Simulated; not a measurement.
# NBiCa3, a composed functional: a self-consistent calculation at fixed positions

Program: an electronic-structure code (development build), plane waves with its own PAW datasets. The cell is a known structure type with other elements put in, at an estimated volume, with no exact symmetry. It was generated, and needn't be a real material.

## Input

Lengths are in Å, energies in eV and positions fractional. Keys for the starting density, mixing and convergence are left out.

```yaml
crystal:
  lattice:
    - [4.85431162, -0.00894266, 0.0017223]
    - [-0.00894266, 4.84725936, 0.00575374]
    - [0.0017223, 0.00575374, 4.85884636]
  atoms:
    - { symbol: "N", position: [0.506278, 0.506281, 0.494875] }
    - { symbol: Bi, position: [0.990861, 0.998773, 0.987286] }
    - { symbol: Ca, position: [0.981198, 0.495653, 0.497402] }
    - { symbol: Ca, position: [0.497432, 0.004222, 0.493934] }
    - { symbol: Ca, position: [0.512479, 0.483297, 0.955775] }
kpoints:
  mp_grid: { grid: [4, 4, 4], shift: [0.0, 0.5, 0.0] }
magnetization:
  spin_polarized: false
scf:
  occupations: { method: fermi_dirac, width: 0.0173 }
  lower_state_search: "off"
hamiltonian:
  pseudopotentials: { kind: paw }
  xc: { exchange: b88, correlation: pbe }
basis:
  ecutwfc: 420
```

## Result

- Free energy: -18295.8902 eV per cell, -3659.1780 eV per atom (its zero depends on the PAW datasets)
- Energy extrapolated to zero smearing: -18295.8902 eV per cell
- Valence electrons: 50
- k-points at the start of the run: 32
- Spin: not polarised

Electrons near each atom are the smooth valence density's integral over a sphere (radii in Å: N 1.02, Bi 1.40, Ca 1.40). The spheres may overlap, only waves up to 11 Å⁻¹ are summed, and the values aren't ionic charges.

| Atom | Electrons |
|---|---|
| N 1 | 4.78 |
| Bi 2 | 13.03 |
| Ca 3 | 8.58 |
| Ca 4 | 8.56 |
| Ca 5 | 8.61 |

Long-wave Fourier components of the smooth valence density, as its integral over the cell times exp(-iG·r), in electrons:

| h k l | d, Å | Re | Im |
|---|---|---|---|
| 0 0 1 | 4.859 | -0.98 | 2.47 |
| 1 0 0 | 4.854 | -0.72 | 2.24 |
| 0 1 0 | 4.847 | -0.65 | -0.94 |
| 1 -1 0 | 3.436 | 6.80 | -1.52 |
| 0 1 1 | 3.436 | 7.29 | -1.37 |
| 1 0 1 | 3.435 | 6.96 | -0.52 |
| 1 0 -1 | 3.433 | 7.28 | 0.92 |
| 0 1 -1 | 3.428 | 6.93 | 0.60 |
| 1 1 0 | 3.424 | 6.90 | -0.40 |
| 1 -1 -1 | 2.807 | 19.4 | -2.07 |
| 1 -1 1 | 2.804 | 19.8 | 2.34 |
| 1 1 1 | 2.802 | 19.5 | 3.81 |
| 1 1 -1 | 2.796 | 19.7 | -0.64 |
| 0 0 2 | 2.429 | 21.8 | 3.99 |

This state isn't known to be the ground state.
